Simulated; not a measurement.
# Pd2La2Sb2, a composed functional: a self-consistent calculation at fixed positions

Program: an electronic-structure code (development build), plane waves with its own PAW datasets. The cell is a known structure type with other elements put in, then strained and with its atoms displaced. It was generated, and needn't be a real material.

## Input

Lengths are in Å, energies in eV and positions fractional. Keys for the starting density, mixing and convergence are left out.

```yaml
crystal:
  lattice:
    - [2.267444, 4.085141, 0.038052]
    - [-2.267278, 4.085045, 0.046506]
    - [-0.014297, 0.082557, 8.000038]
  atoms:
    - { symbol: Pd, position: [0.36004, 0.301055, 0.262061] }
    - { symbol: Pd, position: [0.681851, 0.699489, 0.745377] }
    - { symbol: La, position: [0.998752, 0.992253, 0.004419] }
    - { symbol: La, position: [0.077993, 0.957235, 0.496779] }
    - { symbol: Sb, position: [0.370142, 0.314076, 0.743629] }
    - { symbol: Sb, position: [0.6262, 0.678066, 0.243408] }
kpoints:
  mp_grid: { grid: [5, 5, 3], shift: [0.0, 0.0, 0.0] }
magnetization:
  spin_polarized: false
scf:
  occupations: { method: gaussian, width: 0.027 }
  lower_state_search: "off"
hamiltonian:
  pseudopotentials: { kind: paw }
  xc: { exchange: { rpbe: 0.78, b88: 0.22 }, correlation: pbe }
basis:
  ecutwfc: 420
```

## Result

- Free energy: -39488.9733 eV per cell, -6581.4955 eV per atom (its zero depends on the PAW datasets)
- Energy extrapolated to zero smearing: -39488.9729 eV per cell
- Valence electrons: 88
- k-points at the start of the run: 38
- Spin: not polarised

Electrons near each atom are the smooth valence density's integral over a sphere (radii in Å: Pd 1.40, La 1.40, Sb 1.40). The spheres may overlap, only waves up to 11 Å⁻¹ are summed, and the values aren't ionic charges.

| Atom | Electrons |
|---|---|
| Pd 1 | 17.43 |
| Pd 2 | 17.43 |
| La 3 | 8.19 |
| La 4 | 8.24 |
| Sb 5 | 13.37 |
| Sb 6 | 13.40 |

Long-wave Fourier components of the smooth valence density, as the integral over the cell of the density times exp(-iG·r), in electrons:

| h k l | d, Å | Re | Im |
|---|---|---|---|
| 0 0 1 | 7.999 | -1.76 | -0.40 |
| 1 1 0 | 4.084 | -14.1 | 1.11 |
| 0 0 2 | 3.999 | -37.6 | -0.58 |
| 1 0 0 | 3.965 | -18.8 | -0.97 |
| 0 1 0 | 3.965 | -6.23 | 1.68 |
| 1 1 1 | 3.668 | 2.05 | -3.61 |
| 1 1 -1 | 3.608 | -0.19 | 3.76 |
| 0 1 1 | 3.571 | -5.91 | 0.46 |
| 1 0 1 | 3.562 | -6.13 | 6.35 |
| 1 0 -1 | 3.543 | 8.86 | 0.66 |
| 0 1 -1 | 3.534 | 7.02 | -0.04 |
| 1 1 2 | 2.888 | 26.0 | -2.16 |
| 0 1 2 | 2.834 | 23.1 | 1.38 |
| 1 1 -2 | 2.829 | 29.1 | -2.21 |

This state isn't known to be the ground state.
